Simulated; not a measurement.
# Ge4Lu, r2SCAN: a self-consistent calculation at fixed positions

Program: an electronic-structure code (development build), plane waves with its own PAW datasets. The system is an isolated atom, molecule or cluster in a periodic box.

## Input

Lengths are in Å, energies in eV and positions fractional. Keys for the starting density, mixing and convergence are left out.

```yaml
crystal:
  lattice:
    - [16.091841, 0.0, 0.0]
    - [0.0, 16.091841, 0.0]
    - [0.0, 0.0, 16.091841]
  atoms:
    - { symbol: Ge, position: [0.36259377, 0.5, 0.633385547] }
    - { symbol: Lu, position: [0.5, 0.5, 0.5] }
    - { symbol: Ge, position: [0.63740623, 0.5, 0.633385547] }
    - { symbol: Ge, position: [0.5, 0.306197779, 0.507241171] }
    - { symbol: Ge, position: [0.5, 0.693802221, 0.507241171] }
kpoints:
  mp_grid: { grid: [1, 1, 1], shift: [0.0, 0.0, 0.0] }
magnetization:
  spin_polarized: true
scf:
  occupations: { method: fermi_dirac, width: 0.0177 }
hamiltonian:
  pseudopotentials: { kind: paw }
  xc: r2scan
basis:
  ecutwfc: 500
```

## Result

- Free energy: -31943.0932 eV per cell, -6388.6186 eV per atom (its zero depends on the PAW datasets)
- Energy extrapolated to zero smearing: -31943.0932 eV per cell
- Valence electrons: 81
- k-points at the start of the run: 1 (the crystal's symmetry wasn't imposed)
- Spin: collinear
- Total spin moment of the cell: about 1.0 μB

Electrons near each atom are the smooth valence density's integral over a sphere (radii in Å: Ge 1.40, Lu 1.40). The spheres may overlap, only waves up to 11 Å⁻¹ are summed, and the values aren't ionic charges. The spin moments are the program's own, from other spheres that don't overlap.

| Atom | Electrons | Spin moment, μB |
|---|---|---|
| Ge 1 | 12.38 | 0.74 |
| Lu 2 | 22.67 | 0.12 |
| Ge 3 | 12.38 | -0.24 |
| Ge 4 | 12.41 | 1.01 |
| Ge 5 | 12.41 | -1.04 |

Long-wave Fourier components of the smooth valence density, as its integral over the cell times exp(-iG·r), in electrons:

| h k l | d, Å | Re | Im |
|---|---|---|---|
| 0 0 1 | 16.092 | -70.4 | 21.9 |
| 0 1 0 | 16.092 | -61.5 | 0.01 |
| 1 0 0 | 16.092 | -69.9 | 0.03 |
| 0 1 1 | 11.379 | 51.5 | -20.7 |
| 0 1 -1 | 11.379 | 51.5 | 20.7 |
| 1 0 1 | 11.379 | 62.8 | -14.5 |
| 1 0 -1 | 11.379 | 62.9 | 14.5 |
| 1 1 0 | 11.379 | 51.0 | -0.06 |
| 1 -1 0 | 11.379 | 51.0 | -0.01 |
| 1 1 1 | 9.291 | -44.4 | 13.5 |
| 1 1 -1 | 9.291 | -44.4 | -13.4 |
| 1 -1 1 | 9.291 | -44.4 | 13.4 |
| 1 -1 -1 | 9.291 | -44.4 | -13.5 |
| 0 0 2 | 8.046 | 46.7 | -28.6 |

This state isn't known to be the ground state.
